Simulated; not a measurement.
# Rb2NaCrF6, r2SCAN: a self-consistent calculation at fixed positions

Program: an electronic-structure code (development build), plane waves with its own PAW datasets. The cell is strained, with displaced atoms. It was generated, and needn't be a real material.

## Input

Lengths are in Å, energies in eV and positions fractional. Keys for the starting density, mixing and convergence are left out.

```yaml
crystal:
  lattice:
    - [-0.013489, 4.273483, 4.285962]
    - [4.252005, -0.010591, 4.283064]
    - [4.274566, 4.293147, -0.033153]
  atoms:
    - { symbol: Rb, position: [0.248599, 0.230909, 0.266478] }
    - { symbol: Rb, position: [0.7499, 0.734005, 0.749142] }
    - { symbol: Na, position: [0.511155, 0.483998, 0.486169] }
    - { symbol: Cr, position: [0.97075, 0.987363, 0.04484] }
    - { symbol: F, position: [0.78063, 0.211771, 0.23225] }
    - { symbol: F, position: [0.208451, 0.750935, 0.240159] }
    - { symbol: F, position: [0.178103, 0.807708, 0.769136] }
    - { symbol: F, position: [0.793516, 0.188495, 0.730267] }
    - { symbol: F, position: [0.218932, 0.201621, 0.803066] }
    - { symbol: F, position: [0.763269, 0.789631, 0.197992] }
kpoints:
  mp_grid: { grid: [4, 4, 4], shift: [0.5, 0.5, 0.5] }
magnetization:
  spin_polarized: false
scf:
  occupations: { method: cold, width: 0.1366 }
  lower_state_search: "off"
hamiltonian:
  pseudopotentials: { kind: paw }
  xc: r2scan
basis:
  ecutwfc: 500
```

## Result

- Free energy: -16295.6355 eV per cell, -1629.5635 eV per atom (its zero depends on the PAW datasets)
- Energy extrapolated to zero smearing: -16295.6064 eV per cell
- Valence electrons: 83
- k-points at the start of the run: 32
- Spin: not polarised

Electrons near each atom are the smooth valence density's integral over a sphere (radii in Å: Rb 1.40, Na 1.40, Cr 1.40, F 0.96). The spheres may overlap, only waves up to 11 Å⁻¹ are summed, and the values aren't ionic charges.

| Atom | Electrons |
|---|---|
| Rb 1 | 7.47 |
| Rb 2 | 7.46 |
| Na 3 | 8.31 |
| Cr 4 | 14.69 |
| F 5 | 6.80 |
| F 6 | 6.76 |
| F 7 | 6.73 |
| F 8 | 6.72 |
| F 9 | 6.73 |
| F 10 | 6.79 |

Long-wave Fourier components of the smooth valence density, as the integral over the cell of the density times exp(-iG·r), in electrons:

| h k l | d, Å | Re | Im |
|---|---|---|---|
| 0 0 1 | 4.979 | 8.03 | -3.69 |
| 1 0 0 | 4.948 | 13.1 | 3.17 |
| 0 1 0 | 4.944 | 13.9 | 0.43 |
| 1 1 1 | 4.928 | 7.19 | -0.70 |
| 1 1 0 | 4.301 | 19.9 | 3.94 |
| 1 0 1 | 4.288 | 19.0 | 0.68 |
| 0 1 1 | 4.270 | 19.3 | 3.02 |
| 0 1 -1 | 3.047 | 14.6 | 2.77 |
| 1 0 -1 | 3.043 | 14.1 | 0.56 |
| 1 1 2 | 3.029 | 13.4 | -5.14 |
| 2 1 1 | 3.026 | 13.8 | 0.18 |
| 1 -1 0 | 3.023 | 16.5 | -0.53 |
| 1 2 1 | 3.018 | 13.3 | 7.31 |
| 1 1 -1 | 2.603 | -5.20 | 4.21 |

This state isn't known to be the ground state. Spin polarisation was switched off, and a magnetic state may lie much lower.
